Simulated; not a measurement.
# MoO2, a composed functional: a self-consistent calculation at fixed positions

Program: an electronic-structure code (development build), plane waves with its own PAW datasets. The cell is a known structure type with other elements put in, then strained and with its atoms displaced. It was generated, and needn't be a real material.

## Input

Lengths are in Å, energies in eV and positions fractional. Keys for the starting density, mixing and convergence are left out.

```yaml
crystal:
  lattice:
    - [0.009159, 2.310512, 2.257985]
    - [2.31107, 0.010555, 2.256588]
    - [2.297214, 2.295259, 0.024412]
  atoms:
    - { symbol: Mo, position: [0.002343, 0.021211, 0.946632] }
    - { symbol: O, position: [0.304974, 0.202191, 0.267625] }
    - { symbol: O, position: [0.807714, 0.703885, 0.731921] }
kpoints:
  mp_grid: { grid: [4, 4, 5], shift: [0, 0, 0] }
magnetization:
  spin_polarized: false
scf:
  occupations: { method: fermi_dirac }
hamiltonian:
  pseudopotentials: { kind: paw }
  xc: { preset: r2scan0, exx: 0.16 }
basis:
  ecutwfc: 500
```

## Result

The hybrid ran on the mesh above. Its free energy and density were then corrected to a 7×7×7 mesh, by adding the change that an r2SCAN run showed between the two meshes.

- Free energy: -6100.9754 eV per cell, -2033.6585 eV per atom (its zero depends on the PAW datasets)
- Valence electrons: 26
- k-points at the start of the run: 42
- Spin: not polarised

Electrons near each atom are the smooth valence density's integral over a sphere (radii in Å: Mo 1.40, O 0.95). The spheres may overlap, only waves up to 11 Å⁻¹ are summed, and the values aren't ionic charges.

| Atom | Electrons |
|---|---|
| Mo 1 | 14.51 |
| O 2 | 6.15 |
| O 3 | 6.12 |

Long-wave Fourier components of the smooth valence density, as the integral over the cell of the density times exp(-iG·r), in electrons:

| h k l | d, Å | Re | Im |
|---|---|---|---|
| 1 1 1 | 2.650 | 7.40 | 1.20 |
| 1 0 0 | 2.636 | 6.72 | -0.12 |
| 0 1 0 | 2.634 | 6.63 | -0.86 |
| 0 0 1 | 2.612 | 5.30 | 2.16 |
| 0 1 1 | 2.300 | -1.47 | -1.01 |
| 1 0 1 | 2.297 | -1.55 | 4.33 |
| 1 1 0 | 2.245 | -1.84 | -0.37 |
| 1 -1 0 | 1.627 | 6.34 | -2.39 |
| 1 1 2 | 1.623 | 6.78 | 1.13 |
| 2 1 1 | 1.615 | 6.66 | -1.31 |
| 1 2 1 | 1.615 | 6.96 | 1.18 |
| 1 0 -1 | 1.598 | 6.45 | -2.37 |
| 0 1 -1 | 1.597 | 6.38 | 0.10 |
| 1 2 2 | 1.388 | 0.96 | 0.48 |

This state isn't known to be the ground state.
